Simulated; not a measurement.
# Se4Ga2Cd, PBE: a self-consistent calculation at fixed positions

Program: an electronic-structure code (development build), plane waves with its own PAW datasets. The cell is disordered. It was generated, and needn't be a real material.

## Input

Lengths are in Å, energies in eV and positions fractional. Keys for the starting density, mixing and convergence are left out.

```yaml
crystal:
  lattice:
    - [6.728672, -0.332528, 1.425371]
    - [0.794991, 4.863677, -0.469555]
    - [0.091679, 0.278734, 5.957304]
  atoms:
    - { symbol: Se, position: [0.745363, 0.331333, 0.78455] }
    - { symbol: Se, position: [0.017052, 0.838863, 0.424731] }
    - { symbol: Se, position: [0.080993, 0.884208, 0.910551] }
    - { symbol: Se, position: [0.837813, 0.349494, 0.257507] }
    - { symbol: Ga, position: [0.444293, 0.966897, 0.117134] }
    - { symbol: Cd, position: [0.265587, 0.343198, 0.592521] }
    - { symbol: Ga, position: [0.568358, 0.805232, 0.562139] }
kpoints:
  mp_grid: { grid: [3, 4, 3], shift: [0.0, 0.5, 0.5] }
magnetization:
  spin_polarized: false
scf:
  occupations: { method: fermi_dirac }
  lower_state_search: "off"
hamiltonian:
  pseudopotentials: { kind: paw }
  xc: pbe
basis:
  ecutwfc: 420
```

## Result

- Free energy: -37695.0023 eV per cell, -5385.0003 eV per atom (its zero depends on the PAW datasets)
- Energy extrapolated to zero smearing: -37694.9297 eV per cell
- Valence electrons: 110
- k-points at the start of the run: 18
- Spin: not polarised

Electrons near each atom are the smooth valence density's integral over a sphere (radii in Å: Se 1.40, Ga 1.40, Cd 1.40). The spheres may overlap, only waves up to 11 Å⁻¹ are summed, and the values aren't ionic charges.

| Atom | Electrons |
|---|---|
| Se 1 | 14.68 |
| Se 2 | 14.66 |
| Se 3 | 14.67 |
| Se 4 | 14.63 |
| Ga 5 | 11.51 |
| Cd 6 | 18.51 |
| Ga 7 | 11.58 |

Long-wave Fourier components of the smooth valence density, as its integral over the cell times exp(-iG·r), in electrons:

| h k l | d, Å | Re | Im |
|---|---|---|---|
| 1 0 0 | 6.683 | 10.9 | 1.18 |
| 0 0 1 | 5.806 | -15.1 | 7.23 |
| 1 0 1 | 4.971 | 6.74 | -0.01 |
| 0 1 0 | 4.919 | 7.88 | -3.76 |
| 1 1 0 | 4.171 | 8.27 | -7.82 |
| 1 0 -1 | 3.964 | -4.97 | 9.37 |
| 0 1 -1 | 3.886 | 6.54 | 6.03 |
| 1 -1 0 | 3.781 | -9.10 | -14.2 |
| 0 1 1 | 3.633 | 17.5 | -7.31 |
| 1 1 1 | 3.529 | 6.49 | -6.71 |
| 1 -1 1 | 3.465 | -23.7 | -1.49 |
| 2 0 0 | 3.341 | -0.01 | -1.03 |
| 1 1 -1 | 3.262 | 22.7 | -16.5 |
| 2 0 1 | 3.227 | 24.1 | -15.8 |

This state isn't known to be the ground state.
